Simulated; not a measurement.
# LuS2Rb, r2SCAN: a self-consistent calculation at fixed positions

Program: an electronic-structure code (development build), plane waves with its own PAW datasets. The cell is strained, with displaced atoms. It was generated, and needn't be a real material.

## Input

Lengths are in Å, energies in eV and positions fractional. Keys for the starting density, mixing and convergence are left out.

```yaml
crystal:
  lattice:
    - [1.938056, 3.373685, 0.030671]
    - [-1.970129, 3.392202, 0.010094]
    - [0.049941, -2.210402, 7.529941]
  atoms:
    - { symbol: Lu, position: [0.536248, 0.479441, 0.510406] }
    - { symbol: S, position: [0.206085, 0.213306, 0.67516] }
    - { symbol: S, position: [0.774679, 0.759675, 0.303787] }
    - { symbol: Rb, position: [0.00568, 0.013009, 0.017607] }
kpoints:
  mp_grid: { grid: [5, 5, 3], shift: [0.5, 0.0, 0.0] }
magnetization:
  spin_polarized: false
scf:
  occupations: { method: fermi_dirac }
  lower_state_search: "off"
hamiltonian:
  pseudopotentials: { kind: paw }
  xc: r2scan
basis:
  ecutwfc: 500
```

## Result

- Free energy: -19841.4358 eV per cell, -4960.3590 eV per atom (its zero depends on the PAW datasets)
- Energy extrapolated to zero smearing: -19841.4358 eV per cell
- Valence electrons: 46
- k-points at the start of the run: 38
- Spin: not polarised

Electrons near each atom are the smooth valence density's integral over a sphere (radii in Å: Lu 1.40, S 1.32, Rb 1.40). The spheres may overlap, only waves up to 11 Å⁻¹ are summed, and the values aren't ionic charges.

| Atom | Electrons |
|---|---|
| Lu 1 | 22.94 |
| S 2 | 5.55 |
| S 3 | 5.45 |
| Rb 4 | 7.50 |

Long-wave Fourier components of the smooth valence density, as its integral over the cell times exp(-iG·r), in electrons:

| h k l | d, Å | Re | Im |
|---|---|---|---|
| 0 0 1 | 7.543 | -19.7 | 0.33 |
| 0 0 2 | 3.771 | 19.1 | -4.34 |
| 0 1 0 | 3.359 | -12.4 | -2.66 |
| 1 0 0 | 3.341 | -11.5 | 4.03 |
| 1 1 -1 | 3.340 | -13.1 | 0.60 |
| 0 1 -1 | 3.257 | 16.2 | 3.50 |
| 1 1 0 | 3.252 | 16.7 | -3.16 |
| 1 0 -1 | 3.216 | 16.2 | -2.54 |
| 1 0 1 | 2.915 | 24.3 | -4.89 |
| 0 1 1 | 2.909 | 25.1 | 1.00 |
| 1 1 -2 | 2.888 | 25.4 | 0.99 |
| 1 1 1 | 2.725 | -9.41 | 2.51 |
| 0 1 -2 | 2.721 | -9.29 | -3.82 |
| 1 0 -2 | 2.684 | -10.1 | 2.05 |

This state isn't known to be the ground state.
